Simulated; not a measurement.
# O6Ge2Cu2, r2SCAN: a self-consistent calculation at fixed positions

Program: an electronic-structure code (development build), plane waves with its own PAW datasets. The cell matches entry 1539510 of the Crystallography Open Database, at 1.011 times its volume per atom.

## Input

Lengths are in Å, energies in eV and positions fractional. Keys for the starting density, mixing and convergence are left out.

```yaml
crystal:
  lattice:
    - [4.82716806, 0.0, 0.0]
    - [0.0, 8.5002315, 0.0]
    - [0.0, 0.0, 2.95149715]
  atoms:
    - { symbol: O, position: [0.87, 0.25, 0.0] }
    - { symbol: O, position: [0.13, 0.75, 0.0] }
    - { symbol: O, position: [0.2813, 0.0838, 0.5] }
    - { symbol: O, position: [0.7187, 0.9162, 0.5] }
    - { symbol: O, position: [0.2813, 0.4162, 0.5] }
    - { symbol: O, position: [0.7187, 0.5838, 0.5] }
    - { symbol: Ge, position: [0.0743, 0.25, 0.5] }
    - { symbol: Ge, position: [0.9257, 0.75, 0.5] }
    - { symbol: Cu, position: [0.5, 0.0, 0.0] }
    - { symbol: Cu, position: [0.5, 0.5, 0.0] }
  symmetry: { detect: false, time_reversal: true }
kpoints:
  mp_grid: { grid: [4, 2, 6], shift: [0.0, 0.5, 0.5] }
magnetization:
  spin_polarized: true
scf:
  occupations: { method: cold, width: 0.1746 }
  lower_state_search: "off"
hamiltonian:
  pseudopotentials: { kind: paw }
  xc: r2scan
basis:
  ecutwfc: 500
```

## Result

- Free energy: -25277.7344 eV per cell, -2527.7734 eV per atom (its zero depends on the PAW datasets)
- Energy extrapolated to zero smearing: -25277.7344 eV per cell
- Valence electrons: 102
- k-points at the start of the run: 24
- Spin: collinear
- Total spin moment of the cell: about 0.0 μB

Electrons near each atom are the smooth valence density's integral over a sphere (radii in Å: O 0.95, Ge 1.40, Cu 1.40). The spheres may overlap, only waves up to 11 Å⁻¹ are summed, and the values aren't ionic charges. The spin moments are the program's own, from other spheres that don't overlap.

| Atom | Electrons | Spin moment, μB |
|---|---|---|
| O 1 | 5.81 | 0.00 |
| O 2 | 5.81 | 0.00 |
| O 3 | 5.81 | -0.12 |
| O 4 | 5.81 | -0.12 |
| O 5 | 5.81 | 0.12 |
| O 6 | 5.81 | 0.12 |
| Ge 7 | 14.98 | 0.00 |
| Ge 8 | 14.98 | 0.00 |
| Cu 9 | 18.86 | -0.71 |
| Cu 10 | 18.86 | 0.71 |

Long-wave Fourier components of the smooth valence density, as its integral over the cell times exp(-iG·r), in electrons:

| h k l | d, Å | Re | Im |
|---|---|---|---|
| 1 0 0 | 4.827 | -9.72 | 0.00 |
| 0 2 0 | 4.250 | 10.4 | 0.00 |
| 1 1 0 | 4.197 | -12.6 | 0.00 |
| 1 -1 0 | 4.197 | 12.6 | 0.00 |
| 1 2 0 | 3.190 | -55.0 | 0.00 |
| 1 -2 0 | 3.190 | -55.0 | 0.00 |
| 0 0 1 | 2.951 | 1.00 | 0.00 |
| 1 0 1 | 2.518 | -33.3 | 0.00 |
| 1 0 -1 | 2.518 | -33.3 | 0.00 |
| 1 3 0 | 2.444 | -13.0 | 0.00 |
| 1 -3 0 | 2.444 | 13.0 | 0.00 |
| 0 2 1 | 2.424 | 27.6 | 0.00 |
| 0 2 -1 | 2.424 | 27.6 | 0.00 |
| 1 1 1 | 2.414 | 20.8 | 0.00 |

This state isn't known to be the ground state.
